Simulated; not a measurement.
# TiSr2N2, a composed functional: a self-consistent calculation at fixed positions

Program: an electronic-structure code (development build), plane waves with its own PAW datasets. The cell is a known structure type with other elements put in, at an estimated volume. It was generated, and needn't be a real material.

## Input

Lengths are in Å, energies in eV and positions fractional. Keys for the starting density, mixing and convergence are left out.

```yaml
crystal:
  lattice:
    - [0.0, 3.75656522, 0.0]
    - [3.75656522, 0.0, 0.0]
    - [1.87828211, 1.87828211, -6.63481669]
  atoms:
    - { symbol: Ti, position: [0.0, 0.0, 0.0], spin: 1.0 }
    - { symbol: Sr, position: [0.336, 0.336, 0.328] }
    - { symbol: Sr, position: [0.664, 0.664, 0.672] }
    - { symbol: "N", position: [0.1455, 0.1455, 0.709] }
    - { symbol: "N", position: [0.8545, 0.8545, 0.291] }
kpoints:
  mp_grid: { grid: [5, 5, 3], shift: [0, 0, 0] }
magnetization:
  spin_polarized: true
scf:
  occupations: { method: fermi_dirac }
hamiltonian:
  pseudopotentials: { kind: paw }
  xc:
    exchange: pbe
    correlation: pbe
    exx: { coeff: 0.33, omega: 0.18 }
basis:
  ecutwfc: 420
```

## Result

- Free energy: -10365.0599 eV per cell, -2073.0120 eV per atom (its zero depends on the PAW datasets)
- Energy extrapolated to zero smearing: -10365.0512 eV per cell
- Valence electrons: 42
- k-points at the start of the run: 24
- Spin: collinear
- Total spin moment of the cell: about 1.6 μB

Electrons near each atom are the smooth valence density's integral over a sphere (radii in Å: Ti 1.40, Sr 1.40, N 1.02). The spheres may overlap, only waves up to 11 Å⁻¹ are summed, and the values aren't ionic charges. The spin moments are the program's own, from other spheres that don't overlap.

| Atom | Electrons | Spin moment, μB |
|---|---|---|
| Ti 1 | 11.21 | 0.73 |
| Sr 2 | 8.16 | 0.02 |
| Sr 3 | 8.16 | 0.02 |
| N 4 | 4.87 | -0.05 |
| N 5 | 4.87 | -0.05 |

Long-wave Fourier components of the smooth valence density, as its integral over the cell times exp(-iG·r), in electrons:

| h k l | d, Å | Re | Im |
|---|---|---|---|
| 0 0 1 | 6.635 | 0.33 | 0.00 |
| 0 1 1 | 3.615 | 7.41 | 0.00 |
| 1 0 1 | 3.615 | 7.41 | 0.00 |
| 0 1 0 | 3.615 | 7.41 | 0.00 |
| 1 0 0 | 3.615 | 7.41 | 0.00 |
| 0 0 2 | 3.317 | -5.06 | 0.00 |
| 0 1 2 | 2.863 | 9.49 | 0.00 |
| 1 0 2 | 2.863 | 9.49 | 0.00 |
| 0 1 -1 | 2.863 | 9.49 | 0.00 |
| 1 0 -1 | 2.863 | 9.49 | 0.00 |
| 1 -1 0 | 2.656 | 20.9 | 0.00 |
| 1 1 1 | 2.656 | 20.9 | 0.00 |
| 1 1 0 | 2.466 | 1.27 | 0.00 |
| 1 1 2 | 2.466 | 1.27 | 0.00 |

This state isn't known to be the ground state.
